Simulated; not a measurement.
# O5NSr6B2P2, PBE: a self-consistent calculation at fixed positions

Program: an electronic-structure code (development build), plane waves with its own PAW datasets. The cell is a crystal's, with a point defect. It was generated, and needn't be a real material.

## Input

Lengths are in Å, energies in eV and positions fractional. Keys for the starting density, mixing and convergence are left out.

```yaml
crystal:
  lattice:
    - [5.240743, 0.024447, -0.045259]
    - [-2.5992, 4.520325, -0.034686]
    - [-0.109348, -0.1599, 12.612572]
  atoms:
    - { symbol: O, position: [0.549475, 0.038407, 0.263364] }
    - { symbol: O, position: [0.515784, 0.536851, 0.747455] }
    - { symbol: O, position: [0.927446, 0.478335, 0.245372] }
    - { symbol: O, position: [0.48636, 0.967027, 0.74686] }
    - { symbol: "N", position: [0.513893, 0.47829, 0.250102] }
    - { symbol: O, position: [0.044081, 0.526754, 0.77094] }
    - { symbol: Sr, position: [0.031535, 0.014686, 0.255668] }
    - { symbol: Sr, position: [0.993326, 0.986568, 0.737166] }
    - { symbol: Sr, position: [0.307248, 0.634896, 0.108886] }
    - { symbol: Sr, position: [0.678259, 0.35657, 0.585744] }
    - { symbol: Sr, position: [0.362763, 0.680756, 0.396424] }
    - { symbol: Sr, position: [0.656423, 0.348762, 0.903459] }
    - { symbol: B, position: [0.300081, 0.66024, 0.757682] }
    - { symbol: B, position: [0.654084, 0.315999, 0.259881] }
    - { symbol: P, position: [0.022028, 0.006957, 0.993974] }
    - { symbol: P, position: [0.995181, 0.019258, 0.495293] }
kpoints:
  mp_grid: { grid: [4, 4, 2], shift: [0.5, 0.0, 0.5] }
magnetization:
  spin_polarized: false
scf:
  occupations: { method: fermi_dirac }
  lower_state_search: "off"
hamiltonian:
  pseudopotentials: { kind: paw }
  xc: pbe
basis:
  ecutwfc: 420
```

## Result

- Free energy: -26326.4454 eV per cell, -1645.4028 eV per atom (its zero depends on the PAW datasets)
- Energy extrapolated to zero smearing: -26326.3520 eV per cell
- Valence electrons: 111
- k-points at the start of the run: 16
- Spin: not polarised

Electrons near each atom are the smooth valence density's integral over a sphere (radii in Å: O 0.95, N 1.02, Sr 1.40, B 1.15, P 1.39). The spheres may overlap, only waves up to 11 Å⁻¹ are summed, and the values aren't ionic charges.

| Atom | Electrons |
|---|---|
| O 1 | 6.00 |
| O 2 | 5.76 |
| O 3 | 5.97 |
| O 4 | 5.83 |
| N 5 | 5.10 |
| O 6 | 6.07 |
| Sr 7 | 8.16 |
| Sr 8 | 8.12 |
| Sr 9 | 8.10 |
| Sr 10 | 8.02 |
| Sr 11 | 8.14 |
| Sr 12 | 8.07 |
| B 13 | 5.66 |
| B 14 | 6.38 |
| P 15 | 4.34 |
| P 16 | 4.43 |

Long-wave Fourier components of the smooth valence density, as its integral over the cell times exp(-iG·r), in electrons:

| h k l | d, Å | Re | Im |
|---|---|---|---|
| 0 0 1 | 12.608 | -1.42 | -0.50 |
| 0 0 2 | 6.304 | -35.2 | 2.45 |
| 1 0 0 | 4.554 | -5.23 | 1.56 |
| 0 1 0 | 4.531 | -6.56 | 0.28 |
| 1 -1 0 | 4.519 | -4.58 | -1.56 |
| 1 0 -1 | 4.322 | 7.28 | -2.46 |
| 0 1 -1 | 4.299 | -5.03 | 0.36 |
| 1 -1 -1 | 4.257 | -6.97 | -2.43 |
| 1 -1 1 | 4.251 | 5.28 | 0.59 |
| 1 0 1 | 4.246 | -3.70 | -2.16 |
| 0 1 1 | 4.231 | -0.80 | -1.07 |
| 0 0 3 | 4.203 | -0.18 | 0.46 |
| 1 0 -2 | 3.741 | 2.32 | 2.01 |
| 0 1 -2 | 3.724 | 0.49 | -3.22 |

This state isn't known to be the ground state.
